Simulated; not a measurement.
# Ta2As2, r2SCAN with spin-orbit coupling: a self-consistent calculation at fixed positions

Program: an electronic-structure code (development build), plane waves with its own PAW datasets. The cell is a known structure type with other elements put in, then strained and with its atoms displaced. It was generated, and needn't be a real material.

## Input

Lengths are in Å, energies in eV and positions fractional. Keys for the starting density, mixing and convergence are left out.

```yaml
crystal:
  lattice:
    - [0.008429, 3.476684, 0.010243]
    - [3.588756, 0.008429, -0.009441]
    - [1.814739, 1.725039, -6.097279]
  atoms:
    - { symbol: Ta, position: [0.009482, 0.985146, 0.004466] }
    - { symbol: Ta, position: [0.760773, 0.256977, 0.500668] }
    - { symbol: As, position: [0.525964, 0.506939, 0.993927] }
    - { symbol: As, position: [0.237818, 0.739587, 0.506365] }
kpoints:
  mp_grid: { grid: [5, 5, 3], shift: [0.5, 0.5, 0.0] }
magnetization:
  noncollinear: true
  spin_orbit: true
scf:
  occupations: { method: fermi_dirac, width: 0.0822 }
hamiltonian:
  pseudopotentials: { kind: paw_fr }
  xc: r2scan
basis:
  ecutwfc: 500
```

## Result

- Free energy: -29562.9653 eV per cell, -7390.7413 eV per atom (its zero depends on the PAW datasets)
- Energy extrapolated to zero smearing: -29562.9328 eV per cell
- Valence electrons: 56
- k-points at the start of the run: 38
- Spin: spinor wavefunctions, with every site's spin moment under 0.01 μB

Electrons near each atom are the smooth valence density's integral over a sphere (radii in Å: Ta 1.40, As 1.40). The spheres may overlap, only waves up to 11 Å⁻¹ are summed, and the values aren't ionic charges.

| Atom | Electrons |
|---|---|
| Ta 1 | 11.25 |
| Ta 2 | 11.25 |
| As 3 | 14.55 |
| As 4 | 14.56 |

Long-wave Fourier components of the smooth valence density, as its integral over the cell times exp(-iG·r), in electrons:

| h k l | d, Å | Re | Im |
|---|---|---|---|
| 0 0 1 | 6.098 | 0.00 | 0.78 |
| 0 1 1 | 3.448 | -2.69 | -2.76 |
| 0 1 0 | 3.438 | -4.45 | 4.54 |
| 1 0 0 | 3.349 | -1.89 | -2.04 |
| 1 0 1 | 3.338 | -4.28 | 4.11 |
| 0 0 2 | 3.049 | 33.6 | -0.46 |
| 0 1 2 | 2.697 | -3.86 | 3.62 |
| 0 1 -1 | 2.683 | -2.48 | -2.18 |
| 1 0 -1 | 2.650 | -4.96 | 5.32 |
| 1 0 2 | 2.635 | -3.28 | -3.53 |
| 1 1 1 | 2.503 | -0.04 | -1.73 |
| 1 -1 0 | 2.491 | -0.12 | -1.79 |
| 1 1 0 | 2.316 | 25.2 | -0.88 |
| 1 1 2 | 2.315 | 25.3 | -1.20 |

This state isn't known to be the ground state.
